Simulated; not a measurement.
# LaCo2B2, r2SCAN: a self-consistent calculation at fixed positions

Program: an electronic-structure code (development build), plane waves with its own PAW datasets. The cell is strained, with displaced atoms. It was generated, and needn't be a real material.

## Input

Lengths are in Å, energies in eV and positions fractional. Keys for the starting density, mixing and convergence are left out.

```yaml
crystal:
  lattice:
    - [-0.002352, 3.628077, -0.002365]
    - [3.659628, -0.002352, -0.005761]
    - [1.836775, 1.816203, -5.137887]
  atoms:
    - { symbol: La, position: [0.021546, 0.023751, 0.977964] }
    - { symbol: Co, position: [0.779803, 0.241892, 0.526869] }
    - { symbol: Co, position: [0.191274, 0.724238, 0.501685] }
    - { symbol: B, position: [0.445203, 0.296575, 0.246213] }
    - { symbol: B, position: [0.647574, 0.579584, 0.758856] }
kpoints:
  mp_grid: { grid: [5, 5, 4], shift: [0.5, 0.5, 0.0] }
magnetization:
  spin_polarized: false
scf:
  occupations: { method: fermi_dirac }
  lower_state_search: "off"
hamiltonian:
  pseudopotentials: { kind: paw }
  xc: r2scan
basis:
  ecutwfc: 500
```

## Result

- Free energy: -16840.0837 eV per cell, -3368.0167 eV per atom (its zero depends on the PAW datasets)
- Energy extrapolated to zero smearing: -16840.0240 eV per cell
- Valence electrons: 51
- k-points at the start of the run: 51
- Spin: not polarised

Electrons near each atom are the smooth valence density's integral over a sphere (radii in Å: La 1.40, Co 1.39, B 1.15). The spheres may overlap, only waves up to 11 Å⁻¹ are summed, and the values aren't ionic charges.

| Atom | Electrons |
|---|---|
| La 1 | 8.36 |
| Co 2 | 17.00 |
| Co 3 | 17.02 |
| B 4 | 2.60 |
| B 5 | 2.78 |

Long-wave Fourier components of the smooth valence density, as its integral over the cell times exp(-iG·r), in electrons:

| h k l | d, Å | Re | Im |
|---|---|---|---|
| 0 0 1 | 5.134 | -22.6 | 3.78 |
| 0 1 1 | 3.451 | 6.16 | -1.03 |
| 0 1 0 | 3.444 | 1.52 | -1.72 |
| 1 0 1 | 3.422 | -6.45 | 0.64 |
| 1 0 0 | 3.419 | 9.70 | 0.82 |
| 1 -1 0 | 2.578 | -18.1 | -0.95 |
| 1 1 1 | 2.575 | -16.1 | -2.52 |
| 0 0 2 | 2.567 | 23.0 | -3.24 |
| 0 1 2 | 2.504 | -1.07 | 1.08 |
| 0 1 -1 | 2.496 | 3.39 | -0.29 |
| 1 0 2 | 2.491 | 13.6 | -0.95 |
| 1 0 -1 | 2.488 | -0.81 | -1.83 |
| 1 -1 -1 | 2.305 | 23.6 | 1.03 |
| 1 1 2 | 2.304 | 21.2 | 0.32 |

This state isn't known to be the ground state.
